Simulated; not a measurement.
# Lu4Ru4B8, a composed functional: a self-consistent calculation at fixed positions

Program: an electronic-structure code (development build), plane waves with its own PAW datasets. The cell is strained, with displaced atoms. It was generated, and needn't be a real material.

## Input

Lengths are in Å, energies in eV and positions fractional. Keys for the starting density, mixing and convergence are left out.

```yaml
crystal:
  lattice:
    - [6.037541, 0.081643, -0.318104]
    - [0.073491, 5.313472, -0.017017]
    - [-0.344115, -0.02045, 6.545203]
  atoms:
    - { symbol: Lu, position: [0.02266, 0.245678, 0.158904] }
    - { symbol: Lu, position: [0.48872, 0.750126, 0.670711] }
    - { symbol: Lu, position: [0.510977, 0.255637, 0.333749] }
    - { symbol: Lu, position: [0.987828, 0.748417, 0.819186] }
    - { symbol: Ru, position: [0.179232, 0.237408, 0.676273] }
    - { symbol: Ru, position: [0.323187, 0.742611, 0.181999] }
    - { symbol: Ru, position: [0.680892, 0.252906, 0.825474] }
    - { symbol: Ru, position: [0.82668, 0.743144, 0.318273] }
    - { symbol: B, position: [0.35802, 0.095278, 0.963831] }
    - { symbol: B, position: [0.146028, 0.91277, 0.45652] }
    - { symbol: B, position: [0.868557, 0.409529, 0.542625] }
    - { symbol: B, position: [0.644825, 0.583809, 0.032142] }
    - { symbol: B, position: [0.649997, 0.906266, 0.045225] }
    - { symbol: B, position: [0.866256, 0.077711, 0.53369] }
    - { symbol: B, position: [0.151613, 0.574636, 0.454487] }
    - { symbol: B, position: [0.349002, 0.413737, 0.96891] }
kpoints:
  mp_grid: { grid: [3, 4, 3], shift: [0.5, 0.0, 0.5] }
magnetization:
  spin_polarized: false
scf:
  occupations: { method: fermi_dirac, width: 0.1173 }
  lower_state_search: "off"
hamiltonian:
  pseudopotentials: { kind: paw }
  xc: { exchange: { rpbe: 0.66, b88: 0.34 }, correlation: pbe }
basis:
  ecutwfc: 420
```

## Result

- Free energy: -83828.8964 eV per cell, -5239.3060 eV per atom (its zero depends on the PAW datasets)
- Energy extrapolated to zero smearing: -83828.7092 eV per cell
- Valence electrons: 188
- k-points at the start of the run: 19
- Spin: not polarised

Electrons near each atom are the smooth valence density's integral over a sphere (radii in Å: Lu 1.40, Ru 1.40, B 1.15). The spheres may overlap, only waves up to 11 Å⁻¹ are summed, and the values aren't ionic charges.

| Atom | Electrons |
|---|---|
| Lu 1 | 22.99 |
| Lu 2 | 23.01 |
| Lu 3 | 23.00 |
| Lu 4 | 22.98 |
| Ru 5 | 15.44 |
| Ru 6 | 15.23 |
| Ru 7 | 15.19 |
| Ru 8 | 15.40 |
| B 9 | 3.04 |
| B 10 | 3.03 |
| B 11 | 3.00 |
| B 12 | 3.05 |
| B 13 | 3.02 |
| B 14 | 3.02 |
| B 15 | 2.98 |
| B 16 | 3.06 |

Long-wave Fourier components of the smooth valence density, as its integral over the cell times exp(-iG·r), in electrons:

| h k l | d, Å | Re | Im |
|---|---|---|---|
| 0 0 1 | 6.518 | -0.20 | 0.95 |
| 1 0 0 | 6.011 | 0.51 | -1.89 |
| 0 1 0 | 5.312 | -0.92 | -0.10 |
| 1 0 -1 | 4.670 | 21.9 | -0.93 |
| 1 0 1 | 4.205 | 18.4 | 1.40 |
| 0 1 -1 | 4.126 | 24.2 | -3.61 |
| 0 1 1 | 4.109 | -24.6 | -0.55 |
| 1 1 0 | 4.035 | -0.08 | -0.78 |
| 1 -1 0 | 3.928 | 3.27 | -1.01 |
| 1 1 -1 | 3.549 | 6.85 | -1.91 |
| 1 -1 -1 | 3.466 | -8.93 | 4.49 |
| 1 1 1 | 3.323 | 9.37 | -1.69 |
| 1 -1 1 | 3.271 | -7.47 | 1.11 |
| 0 0 2 | 3.259 | -52.6 | -1.93 |

This state isn't known to be the ground state.
